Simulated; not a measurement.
# Ru2Si2Y, r2SCAN: a self-consistent calculation at fixed positions

Program: an electronic-structure code (development build), plane waves with its own PAW datasets. The cell is a known structure type with other elements put in, at an estimated volume. It was generated, and needn't be a real material.

## Input

Lengths are in Å, energies in eV and positions fractional. Keys for the starting density, mixing and convergence are left out.

```yaml
crystal:
  lattice:
    - [0.0, 4.144784, 0.0]
    - [4.144784, 0.0, 0.0]
    - [2.072392, 2.072392, -4.816537]
  atoms:
    - { symbol: Ru, position: [0.75, 0.25, 0.5] }
    - { symbol: Ru, position: [0.25, 0.75, 0.5] }
    - { symbol: Si, position: [0.375, 0.375, 0.25] }
    - { symbol: Si, position: [0.625, 0.625, 0.75] }
    - { symbol: "Y", position: [0.0, 0.0, 0.0] }
kpoints:
  mp_grid: { grid: [5, 5, 4], shift: [0.0, 0.0, 0.0] }
magnetization:
  spin_polarized: false
scf:
  occupations: { method: fermi_dirac }
  lower_state_search: "off"
hamiltonian:
  pseudopotentials: { kind: paw }
  xc: r2scan
basis:
  ecutwfc: 500
```

## Result

- Free energy: -16924.0982 eV per cell, -3384.8196 eV per atom (its zero depends on the PAW datasets)
- Energy extrapolated to zero smearing: -16924.0572 eV per cell
- Valence electrons: 51
- k-points at the start of the run: 33
- Spin: not polarised

Electrons near each atom are the smooth valence density's integral over a sphere (radii in Å: Ru 1.40, Si 1.40, Y 1.40). The spheres may overlap, only waves up to 11 Å⁻¹ are summed, and the values aren't ionic charges.

| Atom | Electrons |
|---|---|
| Ru 1 | 15.47 |
| Ru 2 | 15.47 |
| Si 3 | 3.98 |
| Si 4 | 3.98 |
| Y 5 | 8.81 |

Long-wave Fourier components of the smooth valence density, as its integral over the cell times exp(-iG·r), in electrons:

| h k l | d, Å | Re | Im |
|---|---|---|---|
| 0 0 1 | 4.816 | -18.3 | 0.00 |
| 0 1 0 | 3.807 | 4.03 | 0.00 |
| 0 1 1 | 3.807 | 4.03 | 0.00 |
| 1 0 0 | 3.807 | 4.03 | 0.00 |
| 1 0 1 | 3.807 | 4.03 | 0.00 |
| 1 1 1 | 2.931 | -11.9 | 0.00 |
| 1 -1 0 | 2.931 | -11.9 | 0.00 |
| 0 1 2 | 2.538 | 5.04 | 0.00 |
| 0 1 -1 | 2.538 | 5.05 | 0.00 |
| 1 0 2 | 2.538 | 5.04 | 0.00 |
| 1 0 -1 | 2.538 | 5.05 | 0.00 |
| 1 1 0 | 2.504 | 20.0 | 0.00 |
| 1 1 2 | 2.504 | 20.0 | 0.00 |
| 1 -1 1 | 2.504 | 20.0 | 0.00 |

This state isn't known to be the ground state.
